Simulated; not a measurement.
# Sc2Si2O8, PBE: a self-consistent calculation at fixed positions

Program: an electronic-structure code (development build), plane waves with its own PAW datasets. The cell is a known structure type with other elements put in, then strained and with its atoms displaced. It was generated, and needn't be a real material.

## Input

Lengths are in Å, energies in eV and positions fractional. Keys for the starting density, mixing and convergence are left out.

```yaml
crystal:
  lattice:
    - [-0.007963, 4.876041, -0.021424]
    - [4.895629, -0.007963, 0.008012]
    - [2.434939, 2.457822, -5.448294]
  atoms:
    - { symbol: Sc, position: [0.472118, 0.499119, 0.013676] }
    - { symbol: Sc, position: [0.24361, 0.747297, 0.488779] }
    - { symbol: Si, position: [0.003164, 0.003252, 0.999931] }
    - { symbol: Si, position: [0.740768, 0.238802, 0.504127] }
    - { symbol: O, position: [0.225935, 0.345663, 0.845621] }
    - { symbol: O, position: [0.110163, 0.195853, 0.341742] }
    - { symbol: O, position: [0.923086, 0.802754, 0.847855] }
    - { symbol: O, position: [0.536032, 0.4543, 0.376358] }
    - { symbol: O, position: [0.538019, 0.918376, 0.625462] }
    - { symbol: O, position: [0.647815, 0.066792, 0.156499] }
    - { symbol: O, position: [0.815478, 0.450428, 0.642284] }
    - { symbol: O, position: [0.215129, 0.794278, 0.139424] }
kpoints:
  mp_grid: { grid: [4, 4, 4], shift: [0.5, 0.0, 0.0] }
magnetization:
  spin_polarized: false
scf:
  occupations: { method: fermi_dirac }
  lower_state_search: "off"
hamiltonian:
  pseudopotentials: { kind: paw }
  xc: pbe
basis:
  ecutwfc: 420
```

## Result

- Free energy: -10093.6275 eV per cell, -841.1356 eV per atom (its zero depends on the PAW datasets)
- Energy extrapolated to zero smearing: -10093.4825 eV per cell
- Valence electrons: 78
- k-points at the start of the run: 32
- Spin: not polarised

Electrons near each atom are the smooth valence density's integral over a sphere (radii in Å: Sc 1.40, Si 1.40, O 0.95). The spheres may overlap, only waves up to 11 Å⁻¹ are summed, and the values aren't ionic charges.

| Atom | Electrons |
|---|---|
| Sc 1 | 9.60 |
| Sc 2 | 9.60 |
| Si 3 | 5.66 |
| Si 4 | 6.40 |
| O 5 | 5.72 |
| O 6 | 5.71 |
| O 7 | 5.67 |
| O 8 | 5.74 |
| O 9 | 5.79 |
| O 10 | 5.69 |
| O 11 | 5.69 |
| O 12 | 5.75 |

Long-wave Fourier components of the smooth valence density, as its integral over the cell times exp(-iG·r), in electrons:

| h k l | d, Å | Re | Im |
|---|---|---|---|
| 0 0 1 | 5.441 | -1.43 | -1.35 |
| 0 1 0 | 4.470 | -4.78 | 4.04 |
| 1 0 1 | 4.464 | -5.77 | 4.27 |
| 0 1 1 | 4.459 | -4.15 | -4.75 |
| 1 0 0 | 4.435 | -6.41 | -7.31 |
| 1 -1 0 | 3.460 | 0.07 | 0.86 |
| 1 1 1 | 3.449 | -0.16 | -0.54 |
| 1 -1 1 | 2.931 | 13.2 | 2.15 |
| 1 0 2 | 2.923 | 1.01 | 2.60 |
| 0 1 -1 | 2.919 | 2.35 | 2.67 |
| 1 1 2 | 2.918 | 11.6 | 0.10 |
| 0 1 2 | 2.910 | 0.61 | -0.56 |
| 1 -1 -1 | 2.909 | 10.9 | 0.31 |
| 1 1 0 | 2.908 | 10.6 | 2.38 |

This state isn't known to be the ground state.
